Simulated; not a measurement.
# Ba2Co2S4, r2SCAN: a self-consistent calculation at fixed positions

Program: an electronic-structure code (development build), plane waves with its own PAW datasets. The cell matches entry 1005016 of the Crystallography Open Database, at 1.044 times its volume per atom.

## Input

Lengths are in Å, energies in eV and positions fractional. Keys for the starting density, mixing and convergence are left out.

```yaml
crystal:
  lattice:
    - [3.26774703, 3.29377212, 0.0]
    - [3.26774703, -3.29377212, 0.0]
    - [0.0, 0.0, -9.07134246]
  atoms:
    - { symbol: Ba, position: [0.25, 0.75, 0.8019], spin: 0.0 }
    - { symbol: Ba, position: [0.75, 0.25, 0.1981], spin: 0.0 }
    - { symbol: Co, position: [0.25, 0.75, 0.4068], spin: 3.0 }
    - { symbol: Co, position: [0.75, 0.25, 0.5932], spin: 3.0 }
    - { symbol: S, position: [0.25, 0.75, 0.1504], spin: 0.0 }
    - { symbol: S, position: [0.75, 0.25, 0.8496], spin: 0.0 }
    - { symbol: S, position: [0.75, 0.75, 0.5], spin: 0.0 }
    - { symbol: S, position: [0.25, 0.25, 0.5], spin: 0.0 }
kpoints:
  mp_grid: { grid: [4, 4, 2], shift: [0.5, 0.5, 0.5] }
magnetization:
  spin_polarized: true
scf:
  occupations: { method: fermi_dirac }
hamiltonian:
  pseudopotentials: { kind: paw }
  xc: r2scan
basis:
  ecutwfc: 500
```

## Result

- Free energy: -25826.3108 eV per cell, -3228.2889 eV per atom (its zero depends on the PAW datasets)
- Energy extrapolated to zero smearing: -25826.2741 eV per cell
- Valence electrons: 78
- k-points at the start of the run: 16 (the crystal's symmetry wasn't imposed)
- Spin: collinear
- Total spin moment of the cell: about 5.6 μB

Electrons near each atom are the smooth valence density's integral over a sphere (radii in Å: Ba 1.40, Co 1.39, S 1.32). The spheres may overlap, only waves up to 11 Å⁻¹ are summed, and the values aren't ionic charges. The spin moments are the program's own, from other spheres that don't overlap.

| Atom | Electrons | Spin moment, μB |
|---|---|---|
| Ba 1 | 7.31 | 0.01 |
| Ba 2 | 7.31 | 0.01 |
| Co 3 | 16.33 | 2.34 |
| Co 4 | 16.33 | 2.33 |
| S 5 | 5.36 | 0.08 |
| S 6 | 5.36 | 0.08 |
| S 7 | 5.43 | 0.14 |
| S 8 | 5.43 | 0.14 |

Long-wave Fourier components of the smooth valence density, as its integral over the cell times exp(-iG·r), in electrons:

| h k l | d, Å | Re | Im |
|---|---|---|---|
| 0 0 1 | 9.071 | -26.2 | 0.00 |
| 0 0 2 | 4.536 | 7.81 | 0.00 |
| 0 1 1 | 4.131 | 12.2 | 0.00 |
| 0 1 -1 | 4.131 | -12.2 | 0.00 |
| 1 0 1 | 4.131 | -12.2 | 0.00 |
| 1 0 -1 | 4.131 | 12.2 | 0.00 |
| 1 -1 0 | 3.294 | -34.0 | 0.00 |
| 1 1 0 | 3.268 | 33.8 | 0.00 |
| 0 1 2 | 3.243 | -22.8 | 0.00 |
| 0 1 -2 | 3.243 | 22.8 | 0.00 |
| 1 0 2 | 3.243 | 22.8 | 0.00 |
| 1 0 -2 | 3.243 | -22.8 | 0.00 |
| 1 -1 1 | 3.096 | 9.85 | -0.03 |
| 1 -1 -1 | 3.096 | 9.85 | 0.03 |

This state isn't known to be the ground state.
